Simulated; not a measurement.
# As2Mn2Ca2, a composed functional: a self-consistent calculation at fixed positions

Program: an electronic-structure code (development build), plane waves with its own PAW datasets. The cell is a known structure type with other elements put in, then strained and with its atoms displaced. It was generated, and needn't be a real material.

## Input

Lengths are in Å, energies in eV and positions fractional. Keys for the starting density, mixing and convergence are left out.

```yaml
crystal:
  lattice:
    - [4.365839, 0.004522, 0.067453]
    - [0.004522, 4.421841, -0.000384]
    - [0.113495, -0.000645, 7.237775]
  atoms:
    - { symbol: As, position: [0.991475, 0.512218, 0.210776] }
    - { symbol: As, position: [0.495115, 0.99129, 0.772066] }
    - { symbol: Mn, position: [0.015199, 0.005516, 0.002969] }
    - { symbol: Mn, position: [0.510387, 0.50315, 0.010046] }
    - { symbol: Ca, position: [0.992672, 0.50356, 0.640457] }
    - { symbol: Ca, position: [0.491836, 0.983447, 0.359505] }
kpoints:
  mp_grid: { grid: [4, 4, 3], shift: [0.5, 0.0, 0.0] }
magnetization:
  spin_polarized: false
scf:
  occupations: { method: fermi_dirac }
  lower_state_search: "off"
hamiltonian:
  pseudopotentials: { kind: paw }
  xc: { exchange: r2scan, correlation: pbe }
basis:
  ecutwfc: 500
```

## Result

- Free energy: -21177.8517 eV per cell, -3529.6419 eV per atom (its zero depends on the PAW datasets)
- Energy extrapolated to zero smearing: -21177.6822 eV per cell
- Valence electrons: 80
- k-points at the start of the run: 24
- Spin: not polarised

Electrons near each atom are the smooth valence density's integral over a sphere (radii in Å: As 1.40, Mn 1.40, Ca 1.40). The spheres may overlap, only waves up to 11 Å⁻¹ are summed, and the values aren't ionic charges.

| Atom | Electrons |
|---|---|
| As 1 | 14.11 |
| As 2 | 14.06 |
| Mn 3 | 14.11 |
| Mn 4 | 14.12 |
| Ca 5 | 8.36 |
| Ca 6 | 8.38 |

Long-wave Fourier components of the smooth valence density, as its integral over the cell times exp(-iG·r), in electrons:

| h k l | d, Å | Re | Im |
|---|---|---|---|
| 0 0 1 | 7.235 | 22.2 | -0.85 |
| 0 1 0 | 4.422 | -0.01 | 2.37 |
| 1 0 0 | 4.364 | -0.06 | -0.11 |
| 1 0 1 | 3.789 | 1.69 | -12.1 |
| 0 1 -1 | 3.773 | -1.84 | -13.3 |
| 0 1 1 | 3.773 | -0.51 | 12.5 |
| 1 0 -1 | 3.687 | 0.72 | 11.5 |
| 0 0 2 | 3.618 | -0.49 | -4.18 |
| 1 1 0 | 3.109 | -11.0 | -3.96 |
| 1 -1 0 | 3.103 | -10.9 | -2.32 |
| 1 1 1 | 2.880 | 23.7 | -2.67 |
| 1 -1 1 | 2.875 | 22.4 | -2.39 |
| 1 1 -1 | 2.834 | 22.6 | -0.59 |
| 1 -1 -1 | 2.829 | 24.1 | -0.19 |

This state isn't known to be the ground state.
